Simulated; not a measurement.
# Zr6P4, r2SCAN: a self-consistent calculation at fixed positions

Program: an electronic-structure code (development build), plane waves with its own PAW datasets. The cell is a slab in vacuum. It was generated, and needn't be a real material.

## Input

Lengths are in Å, energies in eV and positions fractional. Keys for the starting density, mixing and convergence are left out.

```yaml
crystal:
  lattice:
    - [7.0652, 0.0, 0.0]
    - [-0.054162, 7.274759, 0.0]
    - [0.0, 0.0, 19.21404458]
  atoms:
    - { symbol: Zr, position: [0.014702, 0.048979, 0.45226089] }
    - { symbol: Zr, position: [0.55482, 0.492749, 0.44605874] }
    - { symbol: Zr, position: [0.195134, 0.694825, 0.55761527] }
    - { symbol: Zr, position: [0.356468, 0.193517, 0.54241103] }
    - { symbol: Zr, position: [0.858065, 0.377191, 0.53219626] }
    - { symbol: Zr, position: [0.675262, 0.847591, 0.55625214] }
    - { symbol: P, position: [0.374369, 0.878679, 0.44238473] }
    - { symbol: P, position: [0.139985, 0.387921, 0.44357143] }
    - { symbol: P, position: [0.578848, 0.135395, 0.45223675] }
    - { symbol: P, position: [0.968956, 0.679713, 0.45602589] }
kpoints:
  mp_grid: { grid: [3, 3, 1], shift: [0.5, 0.5, 0.0] }
magnetization:
  spin_polarized: false
scf:
  occupations: { method: gaussian, width: 0.0622 }
  lower_state_search: "off"
hamiltonian:
  pseudopotentials: { kind: paw }
  xc: r2scan
efield:
  axis: 3
  dipole_correction: true
basis:
  ecutwfc: 500
```

## Result

- Free energy: -28202.6644 eV per cell, -2820.2664 eV per atom (its zero depends on the PAW datasets)
- Energy extrapolated to zero smearing: -28202.6502 eV per cell
- Valence electrons: 92
- k-points at the start of the run: 5
- Spin: not polarised

Electrons near each atom are the smooth valence density's integral over a sphere (radii in Å: Zr 1.40, P 1.39). The spheres may overlap, only waves up to 11 Å⁻¹ are summed, and the values aren't ionic charges.

| Atom | Electrons |
|---|---|
| Zr 1 | 9.92 |
| Zr 2 | 9.91 |
| Zr 3 | 9.82 |
| Zr 4 | 9.99 |
| Zr 5 | 9.99 |
| Zr 6 | 9.71 |
| P 7 | 4.39 |
| P 8 | 4.54 |
| P 9 | 4.71 |
| P 10 | 4.57 |

Long-wave Fourier components of the smooth valence density, as its integral over the cell times exp(-iG·r), in electrons:

| h k l | d, Å | Re | Im |
|---|---|---|---|
| 0 0 1 | 19.214 | -85.6 | 0.08 |
| 0 0 2 | 9.607 | 68.6 | -0.29 |
| 0 1 0 | 7.275 | -1.02 | -1.59 |
| 1 0 0 | 7.065 | -0.32 | -1.55 |
| 0 1 1 | 6.803 | -2.06 | 2.52 |
| 0 1 -1 | 6.803 | 4.16 | 1.61 |
| 1 0 1 | 6.631 | 0.23 | 0.68 |
| 1 0 -1 | 6.631 | -0.11 | 1.64 |
| 0 0 3 | 6.405 | -45.8 | 0.86 |
| 0 1 2 | 5.800 | 4.25 | -4.03 |
| 0 1 -2 | 5.800 | -6.46 | -2.57 |
| 1 0 2 | 5.692 | 0.22 | 0.75 |
| 1 0 -2 | 5.692 | 1.04 | -1.10 |
| 1 -1 0 | 5.087 | 0.24 | -3.72 |

This state isn't known to be the ground state.
